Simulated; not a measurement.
# BP, a composed functional: a self-consistent calculation at fixed positions

Program: an electronic-structure code (development build), plane waves with its own PAW datasets. The cell is a known structure type with other elements put in, then strained and with its atoms displaced. It was generated, and needn't be a real material.

## Input

Lengths are in Å, energies in eV and positions fractional. Keys for the starting density, mixing and convergence are left out.

```yaml
crystal:
  lattice:
    - [0.097841, 2.326258, 2.258865]
    - [2.470343, -0.004665, 2.361371]
    - [2.433989, 2.392409, 0.03169]
  atoms:
    - { symbol: B, position: [0.026797, 0.962452, 0.003259] }
    - { symbol: P, position: [0.266083, 0.249949, 0.227804] }
kpoints:
  mp_grid: { grid: [7, 6, 7], shift: [0.0, 0.0, 0.5] }
magnetization:
  spin_polarized: false
scf:
  occupations: { method: fermi_dirac, width: 0.0164 }
  lower_state_search: "off"
hamiltonian:
  pseudopotentials: { kind: paw }
  xc:
    exchange: { pbe: { weight: 1.0, kappa: 0.846, mu: 0.1556 } }
    correlation: pbe
basis:
  ecutwfc: 420
```

## Result

- Free energy: -898.1201 eV per cell, -449.0600 eV per atom (its zero depends on the PAW datasets)
- Energy extrapolated to zero smearing: -898.1201 eV per cell
- Valence electrons: 8
- k-points at the start of the run: 148
- Spin: not polarised

Electrons near each atom are the smooth valence density's integral over a sphere (radii in Å: B 1.15, P 1.39). The spheres may overlap, only waves up to 11 Å⁻¹ are summed, and the values aren't ionic charges.

| Atom | Electrons |
|---|---|
| B 1 | 3.00 |
| P 2 | 4.93 |

Long-wave Fourier components of the smooth valence density, as its integral over the cell times exp(-iG·r), in electrons:

| h k l | d, Å | Re | Im |
|---|---|---|---|
| 0 1 0 | 2.772 | 1.24 | -1.19 |
| 1 1 1 | 2.761 | 1.19 | 1.51 |
| 0 0 1 | 2.713 | 1.38 | -1.37 |
| 1 0 0 | 2.613 | 0.96 | -1.39 |
| 0 1 1 | 2.400 | -0.06 | 0.04 |
| 1 0 1 | 2.360 | -0.04 | -0.16 |
| 1 1 0 | 2.291 | 0.00 | 0.14 |
| 1 2 1 | 1.707 | 0.13 | 0.06 |
| 1 1 2 | 1.706 | 0.19 | 0.00 |
| 0 1 -1 | 1.670 | 0.09 | 0.05 |
| 1 -1 0 | 1.660 | 0.03 | -0.03 |
| 1 0 -1 | 1.611 | 0.02 | 0.02 |
| 1 2 2 | 1.469 | -0.10 | 0.23 |
| 0 2 1 | 1.456 | -0.03 | -0.27 |

This state isn't known to be the ground state.
